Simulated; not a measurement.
# H4N8Hg4, r2SCAN: a self-consistent calculation at fixed positions

Program: an electronic-structure code (development build), plane waves with its own PAW datasets. The cell is a known structure type with other elements put in, at an estimated volume. It was generated, and needn't be a real material.

## Input

Lengths are in Å, energies in eV and positions fractional. Keys for the starting density, mixing and convergence are left out.

```yaml
crystal:
  lattice:
    - [6.746681, 0.0, 0.0]
    - [0.0, 6.872317, 0.0]
    - [-2.154416, 0.0, 5.023713]
  atoms:
    - { symbol: H, position: [0.2313, 0.1197, 0.4342] }
    - { symbol: H, position: [0.2687, 0.6197, 0.5658] }
    - { symbol: H, position: [0.7687, 0.8803, 0.5658] }
    - { symbol: H, position: [0.7313, 0.3803, 0.4342] }
    - { symbol: "N", position: [0.218, 0.1267, 0.1846] }
    - { symbol: "N", position: [0.282, 0.6267, 0.8154] }
    - { symbol: "N", position: [0.782, 0.8733, 0.8154] }
    - { symbol: "N", position: [0.718, 0.3733, 0.1846] }
    - { symbol: "N", position: [0.2996, 0.122, 0.6536] }
    - { symbol: "N", position: [0.2004, 0.622, 0.3464] }
    - { symbol: "N", position: [0.7004, 0.878, 0.3464] }
    - { symbol: "N", position: [0.7996, 0.378, 0.6536] }
    - { symbol: Hg, position: [0.7578, 0.1338, 0.9949] }
    - { symbol: Hg, position: [0.7422, 0.6338, 0.0051] }
    - { symbol: Hg, position: [0.2422, 0.8662, 0.0051] }
    - { symbol: Hg, position: [0.2578, 0.3662, 0.9949] }
kpoints:
  mp_grid: { grid: [3, 3, 4], shift: [0.0, 0.5, 0.5] }
magnetization:
  spin_polarized: false
scf:
  occupations: { method: fermi_dirac }
  lower_state_search: "off"
hamiltonian:
  pseudopotentials: { kind: paw }
  xc: r2scan
basis:
  ecutwfc: 500
```

## Result

- Free energy: -58424.1544 eV per cell, -3651.5096 eV per atom (its zero depends on the PAW datasets)
- Energy extrapolated to zero smearing: -58423.9438 eV per cell
- Valence electrons: 124
- k-points at the start of the run: 12
- Spin: not polarised

Electrons near each atom are the smooth valence density's integral over a sphere (radii in Å: H 0.66, N 1.02, Hg 1.40). The spheres may overlap, only waves up to 11 Å⁻¹ are summed, and the values aren't ionic charges.

| Atom | Electrons |
|---|---|
| H 1 | 0.91 |
| H 2 | 0.91 |
| H 3 | 0.91 |
| H 4 | 0.91 |
| N 5 | 4.71 |
| N 6 | 4.71 |
| N 7 | 4.71 |
| N 8 | 4.71 |
| N 9 | 4.51 |
| N 10 | 4.51 |
| N 11 | 4.51 |
| N 12 | 4.51 |
| Hg 13 | 18.67 |
| Hg 14 | 18.67 |
| Hg 15 | 18.67 |
| Hg 16 | 18.67 |

Long-wave Fourier components of the smooth valence density, as its integral over the cell times exp(-iG·r), in electrons:

| h k l | d, Å | Re | Im |
|---|---|---|---|
| 0 0 1 | 5.024 | 60.2 | 0.00 |
| 1 1 0 | 4.604 | 0.93 | 0.00 |
| 1 -1 0 | 4.604 | 0.93 | 0.00 |
| 0 1 1 | 4.056 | -0.68 | 0.00 |
| 0 1 -1 | 4.056 | 0.68 | 0.00 |
| 1 1 -1 | 4.032 | 7.75 | 0.00 |
| 1 -1 -1 | 4.032 | 7.75 | 0.00 |
| 0 2 0 | 3.436 | -5.65 | 0.00 |
| 2 0 -1 | 3.278 | -37.0 | 0.00 |
| 2 0 0 | 3.100 | -76.3 | 0.00 |
| 1 2 0 | 3.006 | 21.8 | 0.00 |
| 1 -2 0 | 3.006 | -21.8 | 0.00 |
| 1 1 1 | 2.987 | 1.22 | 0.00 |
| 1 -1 1 | 2.987 | 1.22 | 0.00 |

This state isn't known to be the ground state.
